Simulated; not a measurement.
# O6F2K6C2, PBE: a self-consistent calculation at fixed positions

Program: an electronic-structure code (development build), plane waves with its own PAW datasets. The cell is disordered. It was generated, and needn't be a real material.

## Input

Lengths are in Å, energies in eV and positions fractional. Keys for the starting density, mixing and convergence are left out.

```yaml
crystal:
  lattice:
    - [6.043041, -0.069204, 0.867727]
    - [0.458072, 6.46706, 2.165481]
    - [-0.804701, 1.20661, 7.208335]
  atoms:
    - { symbol: O, position: [0.538133, 0.26931, 0.663673] }
    - { symbol: O, position: [0.470065, 0.349092, 0.328571] }
    - { symbol: O, position: [0.794855, 0.659036, 0.616236] }
    - { symbol: O, position: [0.149109, 0.215407, 0.702705] }
    - { symbol: O, position: [0.69874, 0.365837, 0.449286] }
    - { symbol: O, position: [0.277889, 0.199393, 0.497812] }
    - { symbol: F, position: [0.869803, 0.520313, 0.48444] }
    - { symbol: F, position: [0.88342, 0.318234, 0.713702] }
    - { symbol: K, position: [0.481603, 0.082865, 0.173969] }
    - { symbol: K, position: [0.26192, 0.601607, 0.457447] }
    - { symbol: K, position: [0.938575, 0.039915, 0.445102] }
    - { symbol: K, position: [0.054129, 0.461707, 0.927725] }
    - { symbol: K, position: [0.444585, 0.858545, 0.811992] }
    - { symbol: K, position: [0.936106, 0.924517, 0.983799] }
    - { symbol: C, position: [0.607372, 0.470038, 0.090609] }
    - { symbol: C, position: [0.949336, 0.473757, 0.270028] }
kpoints:
  mp_grid: { grid: [3, 3, 3], shift: [0.0, 0.5, 0.0] }
magnetization:
  spin_polarized: false
scf:
  occupations: { method: gaussian, width: 0.1803 }
  lower_state_search: "off"
hamiltonian:
  pseudopotentials: { kind: paw }
  xc: pbe
basis:
  ecutwfc: 420
```

## Result

- Free energy: -14716.6474 eV per cell, -919.7905 eV per atom (its zero depends on the PAW datasets)
- Energy extrapolated to zero smearing: -14716.5787 eV per cell
- Valence electrons: 112
- k-points at the start of the run: 14
- Spin: not polarised

Electrons near each atom are the smooth valence density's integral over a sphere (radii in Å: O 0.95, F 0.96, K 1.40, C 1.06). The spheres may overlap, only waves up to 11 Å⁻¹ are summed, and the values aren't ionic charges.

| Atom | Electrons |
|---|---|
| O 1 | 5.39 |
| O 2 | 5.49 |
| O 3 | 5.46 |
| O 4 | 5.43 |
| O 5 | 5.43 |
| O 6 | 5.43 |
| F 7 | 6.76 |
| F 8 | 6.71 |
| K 9 | 7.89 |
| K 10 | 7.94 |
| K 11 | 7.95 |
| K 12 | 7.94 |
| K 13 | 7.93 |
| K 14 | 7.91 |
| C 15 | 3.24 |
| C 16 | 3.24 |

Long-wave Fourier components of the smooth valence density, as the integral over the cell of the density times exp(-iG·r), in electrons:

| h k l | d, Å | Re | Im |
|---|---|---|---|
| 0 0 1 | 6.533 | -21.8 | 7.73 |
| 1 0 0 | 6.073 | 6.94 | 6.06 |
| 0 1 0 | 6.045 | -12.5 | -20.5 |
| 0 1 1 | 6.020 | 12.7 | 13.2 |
| 1 1 0 | 4.512 | -7.78 | -3.43 |
| 1 0 -1 | 4.491 | -0.90 | -11.0 |
| 1 1 1 | 4.458 | 11.3 | -4.32 |
| 1 0 1 | 4.406 | -1.58 | 5.77 |
| 1 -1 -1 | 4.114 | 3.69 | 11.4 |
| 1 -1 0 | 4.088 | -4.53 | -10.7 |
| 0 1 -1 | 3.676 | 11.8 | 9.45 |
| 0 1 2 | 3.659 | -11.7 | 6.01 |
| 0 2 1 | 3.400 | 2.45 | -3.48 |
| 0 0 2 | 3.267 | 9.72 | 3.43 |

This state isn't known to be the ground state.
